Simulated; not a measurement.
# NdH2Mg2, PBE: a self-consistent calculation at fixed positions

Program: an electronic-structure code (development build), plane waves with its own PAW datasets. The cell is a known structure type with other elements put in, then strained and with its atoms displaced. It was generated, and needn't be a real material.

## Input

Lengths are in Å, energies in eV and positions fractional. Keys for the starting density, mixing and convergence are left out.

```yaml
crystal:
  lattice:
    - [3.827998, -0.002638, 0.00914]
    - [-1.916284, 3.460022, 0.021662]
    - [0.015011, 0.049746, 6.344957]
  atoms:
    - { symbol: Nd, position: [0.962575, 0.942439, 0.01217] }
    - { symbol: H, position: [0.673225, 0.341311, 0.221453] }
    - { symbol: H, position: [0.320811, 0.631055, 0.783272] }
    - { symbol: Mg, position: [0.688879, 0.381827, 0.620547] }
    - { symbol: Mg, position: [0.385087, 0.710793, 0.385045] }
kpoints:
  mp_grid: { grid: [5, 5, 3], shift: [0.0, 0.5, 0.5] }
magnetization:
  spin_polarized: true
scf:
  occupations: { method: fermi_dirac }
hamiltonian:
  pseudopotentials: { kind: paw }
  xc: pbe
basis:
  ecutwfc: 420
```

## Result

- Free energy: -11209.8449 eV per cell, -2241.9690 eV per atom (its zero depends on the PAW datasets)
- Energy extrapolated to zero smearing: -11209.7816 eV per cell
- Valence electrons: 36
- k-points at the start of the run: 38
- Spin: collinear
- Total spin moment of the cell: about 3.7 μB

Electrons near each atom are the smooth valence density's integral over a sphere (radii in Å: Nd 1.40, H 0.66, Mg 1.40). The spheres may overlap, only waves up to 11 Å⁻¹ are summed, and the values aren't ionic charges. The spin moments are the program's own, from other spheres that don't overlap.

| Atom | Electrons | Spin moment, μB |
|---|---|---|
| Nd 1 | 11.57 | 3.25 |
| H 2 | 0.59 | -0.01 |
| H 3 | 0.59 | -0.01 |
| Mg 4 | 8.98 | 0.00 |
| Mg 5 | 9.01 | 0.00 |

Long-wave Fourier components of the smooth valence density, as its integral over the cell times exp(-iG·r), in electrons:

| h k l | d, Å | Re | Im |
|---|---|---|---|
| 0 0 1 | 6.344 | -1.48 | -0.66 |
| 0 1 0 | 3.458 | -1.10 | 4.88 |
| 1 -1 0 | 3.351 | 0.77 | -1.25 |
| 1 0 0 | 3.347 | -1.77 | 3.71 |
| 0 0 2 | 3.172 | 6.98 | -1.10 |
| 0 1 1 | 3.056 | 18.1 | -2.34 |
| 0 1 -1 | 3.017 | 4.07 | 3.64 |
| 1 0 1 | 2.975 | 5.75 | 1.45 |
| 1 -1 -1 | 2.967 | 3.04 | -0.71 |
| 1 -1 1 | 2.959 | 17.8 | -0.66 |
| 1 0 -1 | 2.946 | 18.1 | -0.99 |
| 0 1 2 | 2.356 | -5.87 | 4.62 |
| 0 1 -2 | 2.320 | 14.7 | -0.21 |
| 1 0 2 | 2.316 | 14.5 | -2.12 |

This state isn't known to be the ground state. An open f shell has many self-consistent states, and a run often ends in a higher one.
